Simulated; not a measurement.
# InLu3N, PBE: a self-consistent calculation at fixed positions

Program: an electronic-structure code (development build), plane waves with its own PAW datasets. The cell is strained, with displaced atoms. It was generated, and needn't be a real material.

## Input

Lengths are in Å, energies in eV and positions fractional. Keys for the starting density, mixing and convergence are left out.

```yaml
crystal:
  lattice:
    - [4.464645, -0.010697, -0.052972]
    - [-0.010697, 4.728925, 0.041022]
    - [-0.052972, 0.041022, 4.652216]
  atoms:
    - { symbol: In, position: [0.974519, 0.037088, 0.028278] }
    - { symbol: Lu, position: [0.509907, 0.477001, 0.954927] }
    - { symbol: Lu, position: [0.039448, 0.492244, 0.508531] }
    - { symbol: Lu, position: [0.469773, 0.984599, 0.513444] }
    - { symbol: "N", position: [0.486959, 0.476861, 0.511079] }
kpoints:
  mp_grid: { grid: [4, 4, 4], shift: [0.0, 0.0, 0.0] }
magnetization:
  spin_polarized: false
scf:
  occupations: { method: fermi_dirac }
  lower_state_search: "off"
hamiltonian:
  pseudopotentials: { kind: paw }
  xc: pbe
basis:
  ecutwfc: 420
```

## Result

- Free energy: -50182.4903 eV per cell, -10036.4981 eV per atom (its zero depends on the PAW datasets)
- Energy extrapolated to zero smearing: -50182.4631 eV per cell
- Valence electrons: 93
- k-points at the start of the run: 36
- Spin: not polarised

Electrons near each atom are the smooth valence density's integral over a sphere (radii in Å: In 1.40, Lu 1.40, N 1.02). The spheres may overlap, only waves up to 11 Å⁻¹ are summed, and the values aren't ionic charges.

| Atom | Electrons |
|---|---|
| In 1 | 11.66 |
| Lu 2 | 23.20 |
| Lu 3 | 23.30 |
| Lu 4 | 23.04 |
| N 5 | 5.07 |

Long-wave Fourier components of the smooth valence density, as its integral over the cell times exp(-iG·r), in electrons:

| h k l | d, Å | Re | Im |
|---|---|---|---|
| 0 1 0 | 4.728 | -15.2 | -5.04 |
| 0 0 1 | 4.651 | -15.9 | 7.26 |
| 1 0 0 | 4.464 | -15.2 | -6.46 |
| 0 1 1 | 3.345 | -5.18 | -10.9 |
| 0 1 -1 | 3.287 | -5.86 | 1.46 |
| 1 0 -1 | 3.258 | -5.98 | 17.7 |
| 1 -1 0 | 3.253 | -6.31 | 2.79 |
| 1 1 0 | 3.239 | -5.24 | 0.23 |
| 1 0 1 | 3.184 | -5.06 | 3.16 |
| 1 -1 -1 | 2.703 | 48.2 | -4.98 |
| 1 1 -1 | 2.664 | 49.9 | 0.04 |
| 1 1 1 | 2.652 | 49.2 | 2.76 |
| 1 -1 1 | 2.630 | 49.7 | -2.26 |
| 0 2 0 | 2.364 | 50.8 | 6.54 |

This state isn't known to be the ground state.
